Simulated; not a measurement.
# Al2As10Mn2, r2SCAN: a self-consistent calculation at fixed positions

Program: an electronic-structure code (development build), plane waves with its own PAW datasets. The cell is a known structure type with other elements put in, at an estimated volume. It was generated, and needn't be a real material.

## Input

Lengths are in Å, energies in eV and positions fractional. Keys for the starting density, mixing and convergence are left out.

```yaml
crystal:
  lattice:
    - [-11.376088, 0.0, 0.0]
    - [0.0, 0.0, 4.269014]
    - [0.0, 5.872876, 2.134507]
  atoms:
    - { symbol: Al, position: [0.75, 0.818, 0.408] }
    - { symbol: Al, position: [0.25, 0.226, 0.592] }
    - { symbol: As, position: [0.885, 0.721, 0.658] }
    - { symbol: As, position: [0.115, 0.379, 0.342] }
    - { symbol: As, position: [0.615, 0.721, 0.658] }
    - { symbol: As, position: [0.385, 0.379, 0.342] }
    - { symbol: As, position: [0.75, 0.286, 0.392] }
    - { symbol: As, position: [0.25, 0.678, 0.608] }
    - { symbol: As, position: [0.888, 0.938, 0.124] }
    - { symbol: As, position: [0.112, 0.062, 0.876] }
    - { symbol: As, position: [0.612, 0.938, 0.124] }
    - { symbol: As, position: [0.388, 0.062, 0.876] }
    - { symbol: Mn, position: [0.0, 0.499, 0.0] }
    - { symbol: Mn, position: [0.5, 0.499, 0.0] }
kpoints:
  mp_grid: { grid: [2, 5, 3], shift: [0.0, 0.5, 0.0] }
magnetization:
  spin_polarized: false
scf:
  occupations: { method: fermi_dirac }
  lower_state_search: "off"
hamiltonian:
  pseudopotentials: { kind: paw }
  xc: r2scan
basis:
  ecutwfc: 500
```

## Result

- Free energy: -57519.2952 eV per cell, -4108.5211 eV per atom (its zero depends on the PAW datasets)
- Energy extrapolated to zero smearing: -57519.0671 eV per cell
- Valence electrons: 186
- k-points at the start of the run: 16
- Spin: not polarised

Electrons near each atom are the smooth valence density's integral over a sphere (radii in Å: Al 1.40, As 1.40, Mn 1.40). The spheres may overlap, only waves up to 11 Å⁻¹ are summed, and the values aren't ionic charges.

| Atom | Electrons |
|---|---|
| Al 1 | 4.11 |
| Al 2 | 4.11 |
| As 3 | 14.07 |
| As 4 | 14.06 |
| As 5 | 14.07 |
| As 6 | 14.06 |
| As 7 | 14.32 |
| As 8 | 14.32 |
| As 9 | 14.00 |
| As 10 | 14.00 |
| As 11 | 14.00 |
| As 12 | 14.00 |
| Mn 13 | 14.56 |
| Mn 14 | 14.56 |

Long-wave Fourier components of the smooth valence density, as its integral over the cell times exp(-iG·r), in electrons:

| h k l | d, Å | Re | Im |
|---|---|---|---|
| 0 0 1 | 5.873 | 11.7 | 0.00 |
| 2 0 0 | 5.688 | 11.6 | 0.00 |
| 1 0 1 | 5.218 | 13.0 | 0.00 |
| 1 0 -1 | 5.218 | -13.0 | 0.00 |
| 2 0 1 | 4.086 | 47.1 | 0.00 |
| 2 0 -1 | 4.086 | 47.1 | 0.00 |
| 0 1 0 | 4.012 | -9.06 | 5.68 |
| 0 1 1 | 4.012 | -9.06 | 5.68 |
| 1 1 0 | 3.784 | -17.2 | 11.0 |
| 1 1 1 | 3.784 | 17.2 | -11.0 |
| 1 -1 0 | 3.784 | 17.2 | 11.0 |
| 1 -1 -1 | 3.784 | -17.2 | -11.0 |
| 2 1 0 | 3.279 | -11.4 | 1.55 |
| 2 1 1 | 3.279 | -11.4 | 1.54 |

This state isn't known to be the ground state.
